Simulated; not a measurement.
# CaI6Pd, LDA with spin-orbit coupling: a self-consistent calculation at fixed positions

Program: an electronic-structure code (development build), plane waves with its own PAW datasets. The cell is a known structure type with other elements put in, at an estimated volume. It was generated, and needn't be a real material.

## Input

Lengths are in Å, energies in eV and positions fractional. Keys for the starting density, mixing and convergence are left out.

```yaml
crystal:
  lattice:
    - [3.745064, 6.486638, 0.0]
    - [-3.745064, 6.486638, 0.0]
    - [-3.745064, 2.162208, 7.018683]
  atoms:
    - { symbol: Ca, position: [0.5, 0.0, 0.5] }
    - { symbol: I, position: [0.249, 0.846, 0.79] }
    - { symbol: I, position: [0.905, 0.459, 0.79] }
    - { symbol: I, position: [0.636, 0.115, 0.79] }
    - { symbol: I, position: [0.751, 0.154, 0.21] }
    - { symbol: I, position: [0.095, 0.541, 0.21] }
    - { symbol: I, position: [0.364, 0.885, 0.21] }
    - { symbol: Pd, position: [0.0, 0.0, 0.0] }
kpoints:
  mp_grid: { grid: [3, 3, 3], shift: [0.0, 0.0, 0.0] }
magnetization:
  noncollinear: true
  spin_orbit: true
scf:
  occupations: { method: fermi_dirac }
hamiltonian:
  pseudopotentials: { kind: paw_fr }
  xc: lda
basis:
  ecutwfc: 420
```

## Result

- Free energy: -52775.8314 eV per cell, -6596.9789 eV per atom (its zero depends on the PAW datasets)
- Energy extrapolated to zero smearing: -52775.7600 eV per cell
- Valence electrons: 130
- k-points at the start of the run: 27 (the crystal's symmetry wasn't imposed)
- Spin: spinor wavefunctions, with every site's spin moment under 0.01 μB

Electrons near each atom are the smooth valence density's integral over a sphere (radii in Å: Ca 1.40, I 1.40, Pd 1.40). The spheres may overlap, only waves up to 11 Å⁻¹ are summed, and the values aren't ionic charges.

| Atom | Electrons |
|---|---|
| Ca 1 | 8.33 |
| I 2 | 15.03 |
| I 3 | 15.03 |
| I 4 | 15.03 |
| I 5 | 15.03 |
| I 6 | 15.03 |
| I 7 | 15.03 |
| Pd 8 | 17.20 |

Long-wave Fourier components of the smooth valence density, as its integral over the cell times exp(-iG·r), in electrons:

| h k l | d, Å | Re | Im |
|---|---|---|---|
| 0 0 1 | 7.019 | 30.6 | 0.00 |
| 0 1 1 | 6.199 | 13.0 | 0.00 |
| 1 0 0 | 6.199 | 13.0 | 0.00 |
| 1 1 0 | 6.199 | 13.0 | 0.00 |
| 0 1 0 | 5.523 | 33.3 | 0.00 |
| 1 0 -1 | 5.523 | 33.3 | 0.00 |
| 1 1 1 | 5.523 | 33.3 | 0.00 |
| 1 1 -1 | 4.087 | 14.0 | 0.00 |
| 0 1 2 | 4.087 | 14.0 | 0.00 |
| 1 0 1 | 4.087 | 14.0 | 0.00 |
| 1 -1 -1 | 3.745 | -14.2 | 0.00 |
| 1 2 1 | 3.745 | -14.2 | 0.00 |
| 2 1 0 | 3.745 | -14.2 | 0.00 |
| 0 1 -1 | 3.532 | 6.55 | 0.00 |

This state isn't known to be the ground state.
